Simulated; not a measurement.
# Ni5Mn, a composed functional: a self-consistent calculation at fixed positions

Program: an electronic-structure code (development build), plane waves with its own PAW datasets. The cell is a known structure type with other elements put in, then strained and with its atoms displaced. It was generated, and needn't be a real material.

## Input

Lengths are in Å, energies in eV and positions fractional. Keys for the starting density, mixing and convergence are left out.

```yaml
crystal:
  lattice:
    - [4.53322, -0.06375, -0.103591]
    - [-2.32182, 4.010497, 0.081405]
    - [-0.084846, 0.028004, 3.954895]
  atoms:
    - { symbol: Ni, position: [0.546017, 0.070576, 0.566472] }
    - { symbol: Ni, position: [0.449368, 0.440346, 0.511404] }
    - { symbol: Ni, position: [0.041168, 0.528579, 0.538039] }
    - { symbol: Mn, position: [0.998167, 0.92431, 0.969713] }
    - { symbol: Ni, position: [0.416961, 0.709514, 0.922411] }
    - { symbol: Ni, position: [0.586837, 0.318366, 0.979474] }
kpoints:
  mp_grid: { grid: [5, 5, 5], shift: [0.5, 0.0, 0.0] }
magnetization:
  spin_polarized: false
scf:
  occupations: { method: gaussian, width: 0.0217 }
  lower_state_search: "off"
hamiltonian:
  pseudopotentials: { kind: paw }
  xc: { exchange: r2scan, correlation: pbe }
basis:
  ecutwfc: 500
```

## Result

- Free energy: -33119.0472 eV per cell, -5519.8412 eV per atom (its zero depends on the PAW datasets)
- Energy extrapolated to zero smearing: -33119.0456 eV per cell
- Valence electrons: 105
- k-points at the start of the run: 63
- Spin: not polarised

Electrons near each atom are the smooth valence density's integral over a sphere (radii in Å: Ni 1.38, Mn 1.40). The spheres may overlap, only waves up to 11 Å⁻¹ are summed, and the values aren't ionic charges.

| Atom | Electrons |
|---|---|
| Ni 1 | 18.99 |
| Ni 2 | 18.76 |
| Ni 3 | 18.28 |
| Mn 4 | 14.37 |
| Ni 5 | 18.62 |
| Ni 6 | 18.62 |

Long-wave Fourier components of the smooth valence density, as its integral over the cell times exp(-iG·r), in electrons:

| h k l | d, Å | Re | Im |
|---|---|---|---|
| 1 -1 0 | 3.983 | -10.1 | -7.84 |
| 0 1 0 | 3.977 | -14.9 | -2.98 |
| 0 0 1 | 3.952 | -3.59 | 22.2 |
| 1 0 0 | 3.890 | -28.4 | -3.84 |
| 1 -1 -1 | 2.871 | 18.7 | 3.08 |
| 0 1 1 | 2.822 | 11.0 | 11.9 |
| 1 0 -1 | 2.816 | -1.63 | 13.0 |
| 0 1 -1 | 2.784 | 17.4 | 11.2 |
| 1 -1 1 | 2.744 | 12.7 | -12.0 |
| 1 0 1 | 2.730 | 1.79 | -2.88 |
| 1 -2 0 | 2.316 | 19.2 | -3.74 |
| 2 -1 0 | 2.264 | 12.1 | -3.36 |
| 1 1 0 | 2.261 | 14.8 | 22.1 |
| 1 -2 -1 | 2.029 | 28.5 | -8.00 |

This state isn't known to be the ground state.
